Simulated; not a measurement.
# Br5HfCs2, a composed functional: a self-consistent calculation at fixed positions

Program: an electronic-structure code (development build), plane waves with its own PAW datasets. The cell is a crystal's, with a point defect. It was generated, and needn't be a real material.

## Input

Lengths are in Å, energies in eV and positions fractional. Keys for the starting density, mixing and convergence are left out.

```yaml
crystal:
  lattice:
    - [0.079711, 5.440477, 5.638019]
    - [5.607703, 0.020945, 5.696784]
    - [5.617576, 5.509117, 0.011071]
  atoms:
    - { symbol: Br, position: [0.745519, 0.244506, 0.236139] }
    - { symbol: Br, position: [0.249338, 0.753912, 0.259878] }
    - { symbol: Br, position: [0.233347, 0.769922, 0.744751] }
    - { symbol: Br, position: [0.251202, 0.243626, 0.747103] }
    - { symbol: Br, position: [0.749302, 0.764003, 0.244793] }
    - { symbol: Hf, position: [0.997367, 0.000173, 0.999562] }
    - { symbol: Cs, position: [0.258822, 0.249593, 0.22177] }
    - { symbol: Cs, position: [0.74161, 0.74261, 0.753495] }
kpoints:
  mp_grid: { grid: [3, 3, 3], shift: [0.5, 0.5, 0.0] }
magnetization:
  spin_polarized: false
scf:
  occupations: { method: fermi_dirac }
  lower_state_search: "off"
hamiltonian:
  pseudopotentials: { kind: paw }
  xc: { exchange: { b88: 0.75, slater: 0.25 }, correlation: lda }
basis:
  ecutwfc: 420
```

## Result

- Free energy: -41147.3663 eV per cell, -5143.4208 eV per atom (its zero depends on the PAW datasets)
- Energy extrapolated to zero smearing: -41147.2461 eV per cell
- Valence electrons: 79
- k-points at the start of the run: 14
- Spin: not polarised

Electrons near each atom are the smooth valence density's integral over a sphere (radii in Å: Br 1.40, Hf 1.40, Cs 1.40). The spheres may overlap, only waves up to 11 Å⁻¹ are summed, and the values aren't ionic charges.

| Atom | Electrons |
|---|---|
| Br 1 | 6.11 |
| Br 2 | 6.07 |
| Br 3 | 6.10 |
| Br 4 | 6.08 |
| Br 5 | 6.09 |
| Hf 6 | 23.68 |
| Cs 7 | 6.68 |
| Cs 8 | 6.68 |

Long-wave Fourier components of the smooth valence density, as its integral over the cell times exp(-iG·r), in electrons:

| h k l | d, Å | Re | Im |
|---|---|---|---|
| 1 1 1 | 6.468 | 23.8 | -5.49 |
| 0 0 1 | 6.453 | 24.6 | -5.73 |
| 0 1 0 | 6.434 | 24.7 | 5.81 |
| 1 0 0 | 6.346 | 22.8 | -5.49 |
| 1 1 0 | 5.661 | 15.5 | 0.46 |
| 0 1 1 | 5.572 | 15.7 | -1.87 |
| 1 0 1 | 5.464 | 26.4 | 1.45 |
| 1 2 1 | 3.996 | 16.5 | 0.94 |
| 0 1 -1 | 3.949 | 24.7 | -1.15 |
| 1 0 -1 | 3.946 | 16.2 | 0.03 |
| 1 1 2 | 3.933 | 24.8 | 1.63 |
| 2 1 1 | 3.914 | 24.6 | 3.15 |
| 1 -1 0 | 3.870 | 24.6 | -0.80 |
| 1 2 0 | 3.412 | 19.5 | 3.87 |

This state isn't known to be the ground state.
